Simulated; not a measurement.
# I, a composed functional: a self-consistent calculation at fixed positions

Program: an electronic-structure code (development build), plane waves with its own PAW datasets. The system is an isolated atom, molecule or cluster in a periodic box.

## Input

Lengths are in Å, energies in eV and positions fractional. Keys for the starting density, mixing and convergence are left out.

```yaml
crystal:
  lattice:
    - [8.5486, 0.0, 0.0]
    - [0.0, 8.295548, 0.0]
    - [0.0, 0.0, 10.207323]
  atoms:
    - { symbol: I, position: [0.927538, 0.626298, 0.471955] }
kpoints:
  mp_grid: { grid: [1, 1, 1], shift: [0.0, 0.0, 0.0] }
magnetization:
  spin_polarized: false
scf:
  occupations: { method: fermi_dirac }
  lower_state_search: "off"
hamiltonian:
  pseudopotentials: { kind: paw }
  xc: { exchange: r2scan, correlation: pbe }
basis:
  ecutwfc: 500
```

## Result

- Free energy: -7526.0909 eV per cell, -7526.0909 eV per atom (its zero depends on the PAW datasets)
- Energy extrapolated to zero smearing: -7525.9557 eV per cell
- Valence electrons: 17
- k-points at the start of the run: 1
- Spin: not polarised

Electrons near each atom are the smooth valence density's integral over a sphere (radii in Å: I 1.40). The spheres may overlap, only waves up to 11 Å⁻¹ are summed, and the values aren't ionic charges.

| Atom | Electrons |
|---|---|
| I 1 | 14.89 |

Long-wave Fourier components of the smooth valence density, as its integral over the cell times exp(-iG·r), in electrons:

| h k l | d, Å | Re | Im |
|---|---|---|---|
| 0 0 1 | 10.207 | -15.8 | -2.82 |
| 1 0 0 | 8.549 | 14.1 | 6.92 |
| 0 1 0 | 8.296 | -11.0 | 11.2 |
| 1 0 1 | 6.554 | -12.1 | -8.82 |
| 1 0 -1 | 6.554 | -14.4 | -4.12 |
| 0 1 1 | 6.438 | 12.1 | -8.62 |
| 0 1 -1 | 6.438 | 8.42 | -12.3 |
| 1 1 0 | 5.953 | -13.7 | 4.84 |
| 1 -1 0 | 5.953 | -4.61 | -13.8 |
| 1 1 1 | 5.143 | 13.7 | -2.24 |
| 1 1 -1 | 5.143 | 12.1 | -6.83 |
| 1 -1 1 | 5.143 | 2.01 | 13.7 |
| 1 -1 -1 | 5.143 | 6.63 | 12.2 |
| 0 0 2 | 5.104 | 13.0 | 4.78 |

This state isn't known to be the ground state.
